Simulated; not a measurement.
# LiP, r2SCAN: a self-consistent calculation at fixed positions

Program: an electronic-structure code (development build), plane waves with its own PAW datasets. The cell is a crystal's, with a point defect. It was generated, and needn't be a real material.

## Input

Lengths are in Å, energies in eV and positions fractional. Keys for the starting density, mixing and convergence are left out.

```yaml
crystal:
  lattice:
    - [-0.050799, 2.901583, 2.888635]
    - [2.77971, 0.068553, 2.769283]
    - [2.92868, 2.931201, -0.080417]
  atoms:
    - { symbol: Li, position: [0.696267, 0.770743, 0.745481] }
    - { symbol: P, position: [0.058581, 0.949335, 0.976293] }
kpoints:
  mp_grid: { grid: [5, 6, 5], shift: [0.5, 0.0, 0.5] }
magnetization:
  spin_polarized: false
scf:
  occupations: { method: fermi_dirac }
  lower_state_search: "off"
hamiltonian:
  pseudopotentials: { kind: paw }
  xc: r2scan
basis:
  ecutwfc: 500
```

## Result

- Free energy: -962.7460 eV per cell, -481.3730 eV per atom (its zero depends on the PAW datasets)
- Energy extrapolated to zero smearing: -962.7067 eV per cell
- Valence electrons: 8
- k-points at the start of the run: 76
- Spin: not polarised

Electrons near each atom are the smooth valence density's integral over a sphere (radii in Å: Li 1.40, P 1.39). The spheres may overlap, only waves up to 11 Å⁻¹ are summed, and the values aren't ionic charges.

| Atom | Electrons |
|---|---|
| Li 1 | 2.91 |
| P 2 | 4.01 |

Long-wave Fourier components of the smooth valence density, as its integral over the cell times exp(-iG·r), in electrons:

| h k l | d, Å | Re | Im |
|---|---|---|---|
| 0 0 1 | 3.420 | 2.13 | 2.28 |
| 1 0 0 | 3.374 | 1.26 | 1.03 |
| 1 1 1 | 3.295 | 2.51 | -1.65 |
| 0 1 0 | 3.192 | 2.12 | 2.49 |
| 1 0 1 | 2.881 | -0.20 | -0.98 |
| 0 1 1 | 2.873 | -0.44 | 0.89 |
| 1 1 0 | 2.864 | -0.26 | -0.48 |
| 1 0 -1 | 2.103 | 1.70 | 0.29 |
| 1 1 2 | 2.071 | 1.90 | 0.51 |
| 2 1 1 | 2.047 | 1.50 | 0.72 |
| 0 1 -1 | 2.015 | 1.89 | -0.18 |
| 1 -1 0 | 2.000 | 1.52 | 0.49 |
| 1 2 1 | 1.961 | 1.81 | 0.30 |
| 0 1 2 | 1.782 | -0.11 | -1.34 |

This state isn't known to be the ground state.
